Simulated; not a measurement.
# Li4Cl4, LDA: a self-consistent calculation at fixed positions

Program: an electronic-structure code (development build), plane waves with its own PAW datasets. The cell is a known structure type with other elements put in, at an estimated volume, with no exact symmetry. It was generated, and needn't be a real material.

## Input

Lengths are in Å, energies in eV and positions fractional. Keys for the starting density, mixing and convergence are left out.

```yaml
crystal:
  lattice:
    - [-2.62153378, -0.00912432, 2.61423332]
    - [2.60913764, -5.23305911, 2.62008683]
    - [2.64957565, 5.25524747, 2.62402655]
  atoms:
    - { symbol: Li, position: [0.925689, 0.973759, 0.005201] }
    - { symbol: Li, position: [0.030974, 0.495906, 0.507353] }
    - { symbol: Li, position: [0.452889, 0.007965, 0.460565] }
    - { symbol: Li, position: [0.488361, 0.542593, 0.033924] }
    - { symbol: Cl, position: [0.983064, 0.261511, 0.782907] }
    - { symbol: Cl, position: [0.994491, 0.754875, 0.250779] }
    - { symbol: Cl, position: [0.492382, 0.294693, 0.263983] }
    - { symbol: Cl, position: [0.566976, 0.73311, 0.751716] }
kpoints:
  mp_grid: { grid: [5, 3, 3], shift: [0.0, 0.0, 0.5] }
magnetization:
  spin_polarized: false
scf:
  occupations: { method: fermi_dirac, width: 0.0186 }
  lower_state_search: "off"
hamiltonian:
  pseudopotentials: { kind: paw }
  xc: lda
basis:
  ecutwfc: 420
```

## Result

- Free energy: -4997.1694 eV per cell, -624.6462 eV per atom (its zero depends on the PAW datasets)
- Energy extrapolated to zero smearing: -4997.1694 eV per cell
- Valence electrons: 40
- k-points at the start of the run: 23
- Spin: not polarised

Electrons near each atom are the smooth valence density's integral over a sphere (radii in Å: Li 1.40, Cl 1.28). The spheres may overlap, only waves up to 11 Å⁻¹ are summed, and the values aren't ionic charges.

| Atom | Electrons |
|---|---|
| Li 1 | 2.69 |
| Li 2 | 2.68 |
| Li 3 | 2.52 |
| Li 4 | 2.73 |
| Cl 5 | 6.18 |
| Cl 6 | 6.24 |
| Cl 7 | 6.22 |
| Cl 8 | 6.23 |

Long-wave Fourier components of the smooth valence density, as its integral over the cell times exp(-iG·r), in electrons:

| h k l | d, Å | Re | Im |
|---|---|---|---|
| 0 0 1 | 6.078 | 0.79 | -1.08 |
| 0 1 0 | 6.044 | -2.54 | 1.00 |
| 0 1 -1 | 5.244 | -0.03 | 0.40 |
| 0 1 1 | 3.713 | 0.40 | 0.60 |
| 1 0 0 | 3.702 | 0.22 | 2.07 |
| 0 1 -2 | 3.170 | -0.81 | -1.28 |
| 1 0 -1 | 3.169 | 2.92 | 0.65 |
| 1 1 0 | 3.158 | -0.50 | 0.71 |
| 1 -1 0 | 3.156 | 2.72 | 0.59 |
| 0 2 -1 | 3.156 | -3.13 | 0.84 |
| 1 0 1 | 3.155 | -1.38 | 2.81 |
| 0 0 2 | 3.039 | -7.13 | 2.05 |
| 1 1 -1 | 3.031 | -7.15 | 1.69 |
| 0 2 0 | 3.022 | -6.69 | 1.50 |

This state isn't known to be the ground state.
